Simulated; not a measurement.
# IrOF, r2SCAN: a self-consistent calculation at fixed positions

Program: an electronic-structure code (development build), plane waves with its own PAW datasets. The system is an isolated atom, molecule or cluster in a periodic box.

## Input

Lengths are in Å, energies in eV and positions fractional. Keys for the starting density, mixing and convergence are left out.

```yaml
crystal:
  lattice:
    - [13.552277, 0.0, 0.0]
    - [0.0, 13.552277, 0.0]
    - [0.0, 0.0, 13.552277]
  atoms:
    - { symbol: Ir, position: [0.5, 0.5, 0.5], spin: 1 }
    - { symbol: O, position: [0.614923155, 0.5, 0.5797257] }
    - { symbol: F, position: [0.388682811, 0.5, 0.577224131] }
kpoints:
  mp_grid: { grid: [1, 1, 1], shift: [0.0, 0.0, 0.0] }
magnetization:
  spin_polarized: true
scf:
  occupations: { method: fermi_dirac, width: 0.0364 }
hamiltonian:
  pseudopotentials: { kind: paw }
  xc: r2scan
basis:
  ecutwfc: 500
```

## Result

- Free energy: -13319.5395 eV per cell, -4439.8465 eV per atom (its zero depends on the PAW datasets)
- Energy extrapolated to zero smearing: -13319.5395 eV per cell
- Valence electrons: 30
- k-points at the start of the run: 1
- Spin: collinear
- Total spin moment of the cell: about 2.0 μB

Electrons near each atom are the smooth valence density's integral over a sphere (radii in Å: Ir 1.40, O 0.95, F 0.96). The spheres may overlap, only waves up to 11 Å⁻¹ are summed, and the values aren't ionic charges. The spin moments are the program's own, from other spheres that don't overlap.

| Atom | Electrons | Spin moment, μB |
|---|---|---|
| Ir 1 | 15.90 | 0.68 |
| O 2 | 5.40 | 0.59 |
| F 3 | 6.71 | 0.06 |

Long-wave Fourier components of the smooth valence density, as its integral over the cell times exp(-iG·r), in electrons:

| h k l | d, Å | Re | Im |
|---|---|---|---|
| 0 0 1 | 13.552 | -27.7 | 6.28 |
| 0 1 0 | 13.552 | -29.3 | 0.00 |
| 1 0 0 | 13.552 | -26.1 | -0.49 |
| 0 1 1 | 9.583 | 27.1 | -6.18 |
| 0 1 -1 | 9.583 | 27.1 | 6.18 |
| 1 0 1 | 9.583 | 24.6 | -4.22 |
| 1 0 -1 | 9.583 | 24.1 | 5.15 |
| 1 1 0 | 9.583 | 25.5 | 0.50 |
| 1 -1 0 | 9.583 | 25.5 | 0.50 |
| 1 1 1 | 7.824 | -23.9 | 4.14 |
| 1 1 -1 | 7.824 | -23.5 | -5.09 |
| 1 -1 1 | 7.824 | -23.9 | 4.14 |
| 1 -1 -1 | 7.824 | -23.5 | -5.09 |
| 0 0 2 | 6.776 | 21.8 | -10.5 |

This state isn't known to be the ground state.
